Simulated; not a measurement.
# Sr2CuO3, a composed functional: a self-consistent calculation at fixed positions

Program: an electronic-structure code (development build), plane waves with its own PAW datasets. The cell is strained, with displaced atoms. It was generated, and needn't be a real material.

## Input

Lengths are in Å, energies in eV and positions fractional. Keys for the starting density, mixing and convergence are left out.

```yaml
crystal:
  lattice:
    - [0.000137, 0.003081, 3.524163]
    - [-0.003633, -3.873192, -0.003458]
    - [6.371058, 1.940947, -1.760103]
  atoms:
    - { symbol: Sr, position: [0.363989, 0.850197, 0.701398] }
    - { symbol: Sr, position: [0.655304, 0.157412, 0.300742] }
    - { symbol: Cu, position: [0.987989, 0.512168, 0.999901], spin: 1.0 }
    - { symbol: O, position: [0.161922, 0.658924, 0.309256] }
    - { symbol: O, position: [0.818902, 0.332451, 0.68712] }
    - { symbol: O, position: [0.997929, 0.0055, 0.002551] }
kpoints:
  mp_grid: { grid: [5, 5, 3], shift: [0, 0, 0] }
magnetization:
  spin_polarized: true
scf:
  occupations: { method: fermi_dirac }
hamiltonian:
  pseudopotentials: { kind: paw }
  xc:
    exchange: pbe
    correlation: pbe
    exx: { coeff: 0.412, omega: 0.238 }
basis:
  ecutwfc: 420
```

## Result

- Free energy: -15427.1321 eV per cell, -2571.1887 eV per atom (its zero depends on the PAW datasets)
- Energy extrapolated to zero smearing: -15427.1321 eV per cell
- Valence electrons: 57
- k-points at the start of the run: 38
- Spin: collinear
- Total spin moment of the cell: about 1.0 μB

Electrons near each atom are the smooth valence density's integral over a sphere (radii in Å: Sr 1.40, Cu 1.40, O 0.95). The spheres may overlap, only waves up to 11 Å⁻¹ are summed, and the values aren't ionic charges. The spin moments are the program's own, from other spheres that don't overlap.

| Atom | Electrons | Spin moment, μB |
|---|---|---|
| Sr 1 | 8.12 | 0.00 |
| Sr 2 | 8.12 | 0.00 |
| Cu 3 | 19.02 | 0.77 |
| O 4 | 5.71 | 0.08 |
| O 5 | 5.71 | 0.07 |
| O 6 | 5.77 | 0.10 |

Long-wave Fourier components of the smooth valence density, as its integral over the cell times exp(-iG·r), in electrons:

| h k l | d, Å | Re | Im |
|---|---|---|---|
| 0 0 1 | 6.369 | 14.1 | -0.10 |
| 0 1 -1 | 3.708 | -9.49 | 0.89 |
| 0 1 0 | 3.704 | -9.10 | 0.71 |
| 1 0 0 | 3.397 | 18.3 | 1.89 |
| 1 0 -1 | 3.397 | 20.4 | 1.92 |
| 0 0 2 | 3.185 | 4.39 | -0.18 |
| 0 1 -2 | 2.864 | -9.22 | 1.21 |
| 0 1 1 | 2.859 | -9.18 | 1.45 |
| 1 0 1 | 2.712 | 17.2 | -0.09 |
| 1 0 -2 | 2.712 | 17.7 | 0.54 |
| 1 -1 0 | 2.609 | -25.3 | -1.85 |
| 1 1 -1 | 2.604 | -25.3 | -0.03 |
| 1 -1 1 | 2.415 | -3.88 | -1.78 |
| 1 -1 -1 | 2.413 | -3.99 | -1.72 |

This state isn't known to be the ground state.
